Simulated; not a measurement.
# InBeMg2, PBE: a self-consistent calculation at fixed positions

Program: an electronic-structure code (development build), plane waves with its own PAW datasets. The cell is a known structure type with other elements put in, then strained and with its atoms displaced. It was generated, and needn't be a real material.

## Input

Lengths are in Å, energies in eV and positions fractional. Keys for the starting density, mixing and convergence are left out.

```yaml
crystal:
  lattice:
    - [1.714821, 2.971567, -0.000358]
    - [-1.71566, 2.972051, -0.000296]
    - [0.000171, -1.981864, 5.980945]
  atoms:
    - { symbol: In, position: [0.961926, 0.005073, 0.015769] }
    - { symbol: Be, position: [0.58137, 0.457603, 0.488024] }
    - { symbol: Mg, position: [0.224684, 0.250251, 0.76835] }
    - { symbol: Mg, position: [0.637287, 0.784713, 0.220949] }
kpoints:
  mp_grid: { grid: [6, 6, 3], shift: [0.5, 0.5, 0.0] }
magnetization:
  spin_polarized: false
scf:
  occupations: { method: fermi_dirac, width: 0.0158 }
  lower_state_search: "off"
hamiltonian:
  pseudopotentials: { kind: paw }
  xc: pbe
basis:
  ecutwfc: 420
```

## Result

- Free energy: -9531.6837 eV per cell, -2382.9209 eV per atom (its zero depends on the PAW datasets)
- Energy extrapolated to zero smearing: -9531.6830 eV per cell
- Valence electrons: 35
- k-points at the start of the run: 54
- Spin: not polarised

Electrons near each atom are the smooth valence density's integral over a sphere (radii in Å: In 1.40, Be 1.31, Mg 1.40). The spheres may overlap, only waves up to 11 Å⁻¹ are summed, and the values aren't ionic charges.

| Atom | Electrons |
|---|---|
| In 1 | 12.13 |
| Be 2 | 1.66 |
| Mg 3 | 9.43 |
| Mg 4 | 9.78 |

Long-wave Fourier components of the smooth valence density, as its integral over the cell times exp(-iG·r), in electrons:

| h k l | d, Å | Re | Im |
|---|---|---|---|
| 0 0 1 | 5.981 | 12.2 | -1.12 |
| 0 0 2 | 2.990 | -5.61 | -2.33 |
| 1 1 -1 | 2.932 | 6.81 | 2.47 |
| 0 1 0 | 2.932 | 8.40 | -0.53 |
| 1 0 0 | 2.931 | 3.27 | 0.41 |
| 1 1 0 | 2.821 | -5.49 | -2.99 |
| 0 1 -1 | 2.821 | -5.65 | 2.49 |
| 1 0 -1 | 2.820 | -5.52 | -3.25 |
| 1 1 -2 | 2.478 | 18.2 | 5.60 |
| 0 1 1 | 2.477 | 19.2 | -1.71 |
| 1 0 1 | 2.477 | 16.7 | 6.03 |
| 0 1 -2 | 2.289 | 0.58 | 1.81 |
| 1 1 1 | 2.289 | 1.84 | -0.76 |
| 1 0 -2 | 2.288 | 4.68 | 2.33 |

This state isn't known to be the ground state.
